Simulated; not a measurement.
# ZnF6Sn, r2SCAN: a self-consistent calculation at fixed positions

Program: an electronic-structure code (development build), plane waves with its own PAW datasets. The cell is strained, with displaced atoms. It was generated, and needn't be a real material.

## Input

Lengths are in Å, energies in eV and positions fractional. Keys for the starting density, mixing and convergence are left out.

```yaml
crystal:
  lattice:
    - [5.062528, -0.007595, -0.021564]
    - [-2.537842, 4.402242, 0.000604]
    - [-2.552475, 1.45958, 4.478621]
  atoms:
    - { symbol: Zn, position: [0.486986, 0.495748, 0.503205] }
    - { symbol: F, position: [0.434178, 0.983378, 0.27115] }
    - { symbol: F, position: [0.014451, 0.193752, 0.26616] }
    - { symbol: F, position: [0.82548, 0.558236, 0.248474] }
    - { symbol: F, position: [0.581648, 0.02981, 0.728105] }
    - { symbol: F, position: [0.999864, 0.820001, 0.759703] }
    - { symbol: F, position: [0.164077, 0.449441, 0.733351] }
    - { symbol: Sn, position: [0.02177, 0.999411, 0.995715] }
kpoints:
  mp_grid: { grid: [4, 4, 4], shift: [0.5, 0.5, 0.5] }
magnetization:
  spin_polarized: false
scf:
  occupations: { method: fermi_dirac }
  lower_state_search: "off"
hamiltonian:
  pseudopotentials: { kind: paw }
  xc: r2scan
basis:
  ecutwfc: 500
```

## Result

- Free energy: -14223.7115 eV per cell, -1777.9639 eV per atom (its zero depends on the PAW datasets)
- Energy extrapolated to zero smearing: -14223.7115 eV per cell
- Valence electrons: 68
- k-points at the start of the run: 32
- Spin: not polarised

Electrons near each atom are the smooth valence density's integral over a sphere (radii in Å: Zn 1.40, F 0.96, Sn 1.40). The spheres may overlap, only waves up to 11 Å⁻¹ are summed, and the values aren't ionic charges.

| Atom | Electrons |
|---|---|
| Zn 1 | 10.53 |
| F 2 | 6.77 |
| F 3 | 6.70 |
| F 4 | 6.72 |
| F 5 | 6.73 |
| F 6 | 6.81 |
| F 7 | 6.73 |
| Sn 8 | 13.03 |

Long-wave Fourier components of the smooth valence density, as the integral over the cell of the density times exp(-iG·r), in electrons:

| h k l | d, Å | Re | Im |
|---|---|---|---|
| 0 0 1 | 4.471 | -2.00 | 0.43 |
| 0 1 0 | 4.185 | 5.83 | -0.67 |
| 1 -1 -1 | 4.181 | 6.86 | -3.28 |
| 1 0 0 | 4.154 | 7.75 | -1.92 |
| 1 0 -1 | 3.685 | 14.4 | -0.60 |
| 0 1 1 | 3.670 | 11.8 | 1.93 |
| 1 -1 0 | 3.667 | 9.85 | -0.80 |
| 0 1 -1 | 2.673 | 18.6 | 0.93 |
| 1 -1 -2 | 2.672 | 20.3 | -1.46 |
| 1 0 1 | 2.651 | 19.7 | 0.73 |
| 1 -2 -1 | 2.541 | 0.55 | -1.85 |
| 1 1 0 | 2.534 | 2.35 | 0.28 |
| 2 -1 -1 | 2.531 | 3.26 | -0.55 |
| 1 0 -2 | 2.298 | -6.98 | -3.23 |

This state isn't known to be the ground state.
